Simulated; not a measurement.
# I6Cs2Pt, PBE: a self-consistent calculation at fixed positions

Program: an electronic-structure code (development build), plane waves with its own PAW datasets. The cell matches entry 1530777 of the Crystallography Open Database, at 0.973 times its volume per atom.

## Input

Lengths are in Å, energies in eV and positions fractional. Keys for the starting density, mixing and convergence are left out.

```yaml
crystal:
  lattice:
    - [0.0, 5.627973, 5.627973]
    - [5.627973, 0.0, 5.627973]
    - [5.627973, 5.627973, 0.0]
  atoms:
    - { symbol: I, position: [0.7647, 0.2353, 0.2353] }
    - { symbol: I, position: [0.2353, 0.7647, 0.2353] }
    - { symbol: I, position: [0.2353, 0.7647, 0.7647] }
    - { symbol: I, position: [0.7647, 0.2353, 0.7647] }
    - { symbol: I, position: [0.2353, 0.2353, 0.7647] }
    - { symbol: I, position: [0.7647, 0.7647, 0.2353] }
    - { symbol: Cs, position: [0.25, 0.25, 0.25] }
    - { symbol: Cs, position: [0.75, 0.75, 0.75] }
    - { symbol: Pt, position: [0.0, 0.0, 0.0] }
kpoints:
  mp_grid: { grid: [3, 3, 3], shift: [0.0, 0.0, 0.0] }
magnetization:
  spin_polarized: false
scf:
  occupations: { method: gaussian, width: 0.0185 }
  lower_state_search: "off"
hamiltonian:
  pseudopotentials: { kind: paw }
  xc: pbe
basis:
  ecutwfc: 420
```

## Result

- Free energy: -68949.1987 eV per cell, -7661.0221 eV per atom (its zero depends on the PAW datasets)
- Energy extrapolated to zero smearing: -68949.1987 eV per cell
- Valence electrons: 138
- k-points at the start of the run: 4
- Spin: not polarised

Electrons near each atom are the smooth valence density's integral over a sphere (radii in Å: I 1.40, Cs 1.40, Pt 1.40). The spheres may overlap, only waves up to 11 Å⁻¹ are summed, and the values aren't ionic charges.

| Atom | Electrons |
|---|---|
| I 1 | 15.12 |
| I 2 | 15.12 |
| I 3 | 15.12 |
| I 4 | 15.12 |
| I 5 | 15.12 |
| I 6 | 15.12 |
| Cs 7 | 6.70 |
| Cs 8 | 6.70 |
| Pt 9 | 17.04 |

Long-wave Fourier components of the smooth valence density, as its integral over the cell times exp(-iG·r), in electrons:

| h k l | d, Å | Re | Im |
|---|---|---|---|
| 0 0 1 | 6.499 | 24.3 | 0.00 |
| 0 1 0 | 6.499 | 24.3 | 0.00 |
| 1 0 0 | 6.499 | 24.3 | 0.00 |
| 1 1 1 | 6.499 | 24.3 | 0.00 |
| 0 1 1 | 5.628 | 31.8 | 0.00 |
| 1 0 1 | 5.628 | 31.8 | 0.00 |
| 1 1 0 | 5.628 | 31.8 | 0.00 |
| 0 1 -1 | 3.980 | -1.65 | 0.00 |
| 1 0 -1 | 3.980 | -1.65 | 0.00 |
| 1 1 2 | 3.980 | -1.65 | 0.00 |
| 1 -1 0 | 3.980 | -1.65 | 0.00 |
| 1 2 1 | 3.980 | -1.65 | 0.00 |
| 2 1 1 | 3.980 | -1.65 | 0.00 |
| 0 1 2 | 3.394 | 9.98 | 0.00 |

This state isn't known to be the ground state.
